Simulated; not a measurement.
# WO3Co, HSE06: a self-consistent calculation at fixed positions

Program: an electronic-structure code (development build), plane waves with its own PAW datasets. The cell is a crystal's, with a point defect. It was generated, and needn't be a real material.

## Input

Lengths are in Å, energies in eV and positions fractional. Keys for the starting density, mixing and convergence are left out.

```yaml
crystal:
  lattice:
    - [3.507646, 0.022971, -0.009463]
    - [0.022971, 3.508123, -0.00958]
    - [-0.009463, -0.00958, 3.500334]
  atoms:
    - { symbol: W, position: [0.011527, 0.99072, 0.031258] }
    - { symbol: O, position: [0.503288, 0.505284, 0.959007] }
    - { symbol: O, position: [0.019531, 0.492751, 0.46319] }
    - { symbol: O, position: [0.513114, 0.001461, 0.465823] }
    - { symbol: Co, position: [0.466095, 0.515646, 0.439376] }
kpoints:
  mp_grid: { grid: [3, 3, 3], shift: [0, 0, 0] }
magnetization:
  spin_polarized: false
scf:
  occupations: { method: fermi_dirac }
hamiltonian:
  pseudopotentials: { kind: paw }
  xc: hse06
basis:
  ecutwfc: 420
```

## Result

The hybrid ran on the mesh above. Its free energy and density were then corrected to a 5×5×5 mesh, by adding the change that a PBE run showed between the two meshes.

- Free energy: -17202.0903 eV per cell, -3440.4181 eV per atom (its zero depends on the PAW datasets)
- Valence electrons: 49
- k-points at the start of the run: 14
- Spin: not polarised

Electrons near each atom are the smooth valence density's integral over a sphere (radii in Å: W 1.40, O 0.95, Co 1.39). The spheres may overlap, only waves up to 11 Å⁻¹ are summed, and the values aren't ionic charges.

| Atom | Electrons |
|---|---|
| W 1 | 12.04 |
| O 2 | 5.89 |
| O 3 | 5.98 |
| O 4 | 5.89 |
| Co 5 | 20.45 |

Long-wave Fourier components of the smooth valence density, as its integral over the cell times exp(-iG·r), in electrons:

| h k l | d, Å | Re | Im |
|---|---|---|---|
| 0 1 0 | 3.508 | -9.70 | 1.71 |
| 1 0 0 | 3.507 | -9.50 | -3.53 |
| 0 0 1 | 3.500 | -8.93 | -7.58 |
| 1 1 0 | 2.497 | 13.1 | 1.67 |
| 0 1 -1 | 2.485 | 11.7 | -2.46 |
| 1 0 -1 | 2.484 | 13.0 | 0.16 |
| 0 1 1 | 2.471 | 12.5 | 1.72 |
| 1 0 1 | 2.471 | 10.9 | 3.93 |
| 1 -1 0 | 2.464 | 12.5 | 3.67 |
| 1 1 -1 | 2.040 | 3.45 | 0.47 |
| 1 1 1 | 2.025 | 4.51 | -4.03 |
| 1 -1 1 | 2.015 | 5.40 | -6.07 |
| 1 -1 -1 | 2.015 | 3.04 | -1.90 |
| 0 2 0 | 1.754 | 18.8 | -1.27 |

This state isn't known to be the ground state.
